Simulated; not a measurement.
# CaPb, r2SCAN: a self-consistent calculation at fixed positions

Program: an electronic-structure code (development build), plane waves with its own PAW datasets. The cell is a known structure type with other elements put in, then strained and with its atoms displaced. It was generated, and needn't be a real material.

## Input

Lengths are in Å, energies in eV and positions fractional. Keys for the starting density, mixing and convergence are left out.

```yaml
crystal:
  lattice:
    - [0.032436, 2.864039, 2.922877]
    - [3.135047, -0.022582, 2.977895]
    - [3.144435, 2.928445, -0.03197]
  atoms:
    - { symbol: Ca, position: [0.00702, 0.001755, 0.030207] }
    - { symbol: Pb, position: [0.542699, 0.512023, 0.389918] }
kpoints:
  mp_grid: { grid: [5, 5, 5], shift: [0.0, 0.0, 0.0] }
magnetization:
  spin_polarized: false
scf:
  occupations: { method: gaussian, width: 0.1565 }
  lower_state_search: "off"
hamiltonian:
  pseudopotentials: { kind: paw }
  xc: r2scan
basis:
  ecutwfc: 500
```

## Result

- Free energy: -13741.8287 eV per cell, -6870.9143 eV per atom (its zero depends on the PAW datasets)
- Energy extrapolated to zero smearing: -13741.8196 eV per cell
- Valence electrons: 24
- k-points at the start of the run: 63
- Spin: not polarised

Electrons near each atom are the smooth valence density's integral over a sphere (radii in Å: Ca 1.40, Pb 1.40). The spheres may overlap, only waves up to 11 Å⁻¹ are summed, and the values aren't ionic charges.

| Atom | Electrons |
|---|---|
| Ca 1 | 8.68 |
| Pb 2 | 12.27 |

Long-wave Fourier components of the smooth valence density, as its integral over the cell times exp(-iG·r), in electrons:

| h k l | d, Å | Re | Im |
|---|---|---|---|
| 0 0 1 | 3.501 | -0.48 | -6.74 |
| 0 1 0 | 3.486 | -2.33 | 0.59 |
| 1 1 1 | 3.447 | -2.00 | -4.44 |
| 1 0 0 | 3.398 | -1.99 | 1.97 |
| 0 1 1 | 3.123 | 12.0 | 3.39 |
| 1 1 0 | 2.965 | 12.4 | -2.79 |
| 1 0 1 | 2.906 | 11.8 | 1.75 |
| 1 2 1 | 2.159 | 8.51 | 0.26 |
| 1 1 2 | 2.143 | 6.01 | 2.42 |
| 1 0 -1 | 2.142 | 6.67 | -3.32 |
| 1 -1 0 | 2.113 | 8.47 | -1.00 |
| 0 1 -1 | 2.107 | 7.15 | -2.53 |
| 2 1 1 | 2.046 | 7.97 | -0.70 |
| 0 1 2 | 1.870 | 2.07 | -4.86 |

This state isn't known to be the ground state.
